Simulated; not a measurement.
# Ba2Mn2Bi2, PBE: a self-consistent calculation at fixed positions

Program: an electronic-structure code (development build), plane waves with its own PAW datasets. The cell is disordered. It was generated, and needn't be a real material.

## Input

Lengths are in Å, energies in eV and positions fractional. Keys for the starting density, mixing and convergence are left out.

```yaml
crystal:
  lattice:
    - [5.853805, 1.494791, 0.831465]
    - [0.461244, 5.140143, -0.113629]
    - [-0.471413, -0.558823, 6.078188]
  atoms:
    - { symbol: Ba, position: [0.521094, 0.913675, 0.200624] }
    - { symbol: Ba, position: [0.22921, 0.834898, 0.705] }
    - { symbol: Mn, position: [0.61936, 0.332579, 0.893929] }
    - { symbol: Mn, position: [0.850533, 0.543339, 0.60602] }
    - { symbol: Bi, position: [0.969352, 0.082515, 0.281542] }
    - { symbol: Bi, position: [0.049241, 0.498338, 0.051552] }
kpoints:
  mp_grid: { grid: [3, 4, 3], shift: [0.0, 0.0, 0.0] }
magnetization:
  spin_polarized: false
scf:
  occupations: { method: fermi_dirac }
  lower_state_search: "off"
hamiltonian:
  pseudopotentials: { kind: paw }
  xc: pbe
basis:
  ecutwfc: 420
```

## Result

- Free energy: -44483.9468 eV per cell, -7413.9911 eV per atom (its zero depends on the PAW datasets)
- Energy extrapolated to zero smearing: -44483.6949 eV per cell
- Valence electrons: 80
- k-points at the start of the run: 19
- Spin: not polarised

Electrons near each atom are the smooth valence density's integral over a sphere (radii in Å: Ba 1.40, Mn 1.40, Bi 1.40). The spheres may overlap, only waves up to 11 Å⁻¹ are summed, and the values aren't ionic charges.

| Atom | Electrons |
|---|---|
| Ba 1 | 7.50 |
| Ba 2 | 7.46 |
| Mn 3 | 14.02 |
| Mn 4 | 14.07 |
| Bi 5 | 13.04 |
| Bi 6 | 12.95 |

Long-wave Fourier components of the smooth valence density, as its integral over the cell times exp(-iG·r), in electrons:

| h k l | d, Å | Re | Im |
|---|---|---|---|
| 0 0 1 | 6.057 | 9.66 | 0.58 |
| 1 0 0 | 5.744 | 15.8 | 12.6 |
| 0 1 0 | 4.830 | -11.7 | -4.86 |
| 1 1 0 | 4.514 | 2.08 | -9.01 |
| 1 0 1 | 4.353 | -11.6 | -11.6 |
| 0 1 -1 | 4.064 | -4.15 | 7.96 |
| 1 0 -1 | 4.005 | -2.53 | 5.48 |
| 1 1 -1 | 3.739 | 2.62 | 8.13 |
| 0 1 1 | 3.542 | -7.53 | -26.4 |
| 1 1 1 | 3.511 | 3.30 | 14.4 |
| 1 -1 0 | 3.207 | -13.7 | -12.4 |
| 0 0 2 | 3.029 | -1.96 | -5.69 |
| 1 -1 1 | 3.013 | 14.8 | -5.01 |
| 2 1 0 | 2.937 | -5.34 | -4.60 |

This state isn't known to be the ground state.
